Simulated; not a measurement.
# In2Nb2O8, r2SCAN: a self-consistent calculation at fixed positions

Program: an electronic-structure code (development build), plane waves with its own PAW datasets. The cell is strained, with displaced atoms. It was generated, and needn't be a real material.

## Input

Lengths are in Å, energies in eV and positions fractional. Keys for the starting density, mixing and convergence are left out.

```yaml
crystal:
  lattice:
    - [5.207567, 0.004069, 0.02067]
    - [0.004564, 5.896537, -0.061814]
    - [-0.077112, -0.05186, 4.876429]
  atoms:
    - { symbol: In, position: [0.223735, 0.324155, 0.539858] }
    - { symbol: In, position: [0.73458, 0.673252, 0.50136] }
    - { symbol: Nb, position: [0.284727, 0.820168, 0.003936] }
    - { symbol: Nb, position: [0.785428, 0.144452, 0.990599] }
    - { symbol: O, position: [0.929717, 0.399058, 0.269456] }
    - { symbol: O, position: [0.592769, 0.381483, 0.742539] }
    - { symbol: O, position: [0.099536, 0.616084, 0.757972] }
    - { symbol: O, position: [0.417354, 0.589584, 0.246218] }
    - { symbol: O, position: [0.407204, 0.098297, 0.1963] }
    - { symbol: O, position: [0.103599, 0.109295, 0.757547] }
    - { symbol: O, position: [0.547117, 0.91002, 0.799602] }
    - { symbol: O, position: [0.942704, 0.89823, 0.240109] }
kpoints:
  mp_grid: { grid: [4, 3, 4], shift: [0.5, 0.5, 0.5] }
magnetization:
  spin_polarized: false
scf:
  occupations: { method: cold, width: 0.055 }
  lower_state_search: "off"
hamiltonian:
  pseudopotentials: { kind: paw }
  xc: r2scan
basis:
  ecutwfc: 500
```

## Result

- Free energy: -24905.0869 eV per cell, -2075.4239 eV per atom (its zero depends on the PAW datasets)
- Energy extrapolated to zero smearing: -24905.0869 eV per cell
- Valence electrons: 100
- k-points at the start of the run: 24
- Spin: not polarised

Electrons near each atom are the smooth valence density's integral over a sphere (radii in Å: In 1.40, Nb 1.40, O 0.95). The spheres may overlap, only waves up to 11 Å⁻¹ are summed, and the values aren't ionic charges.

| Atom | Electrons |
|---|---|
| In 1 | 12.06 |
| In 2 | 11.46 |
| Nb 3 | 12.18 |
| Nb 4 | 11.27 |
| O 5 | 5.70 |
| O 6 | 5.67 |
| O 7 | 5.77 |
| O 8 | 5.73 |
| O 9 | 5.73 |
| O 10 | 5.88 |
| O 11 | 5.91 |
| O 12 | 5.72 |

Long-wave Fourier components of the smooth valence density, as its integral over the cell times exp(-iG·r), in electrons:

| h k l | d, Å | Re | Im |
|---|---|---|---|
| 0 1 0 | 5.896 | 1.42 | 0.21 |
| 1 0 0 | 5.207 | 0.48 | -3.43 |
| 0 0 1 | 4.876 | 2.78 | 2.87 |
| 1 1 0 | 3.905 | -1.52 | -4.59 |
| 1 -1 0 | 3.900 | 0.59 | 4.25 |
| 0 1 -1 | 3.797 | 16.7 | 1.49 |
| 0 1 1 | 3.719 | 22.6 | 1.49 |
| 1 0 -1 | 3.580 | -5.15 | -0.45 |
| 1 0 1 | 3.538 | -1.13 | -2.51 |
| 1 1 -1 | 3.083 | 22.9 | 2.86 |
| 1 -1 1 | 3.053 | -24.6 | 1.22 |
| 1 -1 -1 | 3.038 | -23.9 | 2.64 |
| 1 1 1 | 3.015 | 21.1 | -0.62 |
| 0 2 0 | 2.948 | -4.63 | -1.45 |

This state isn't known to be the ground state.
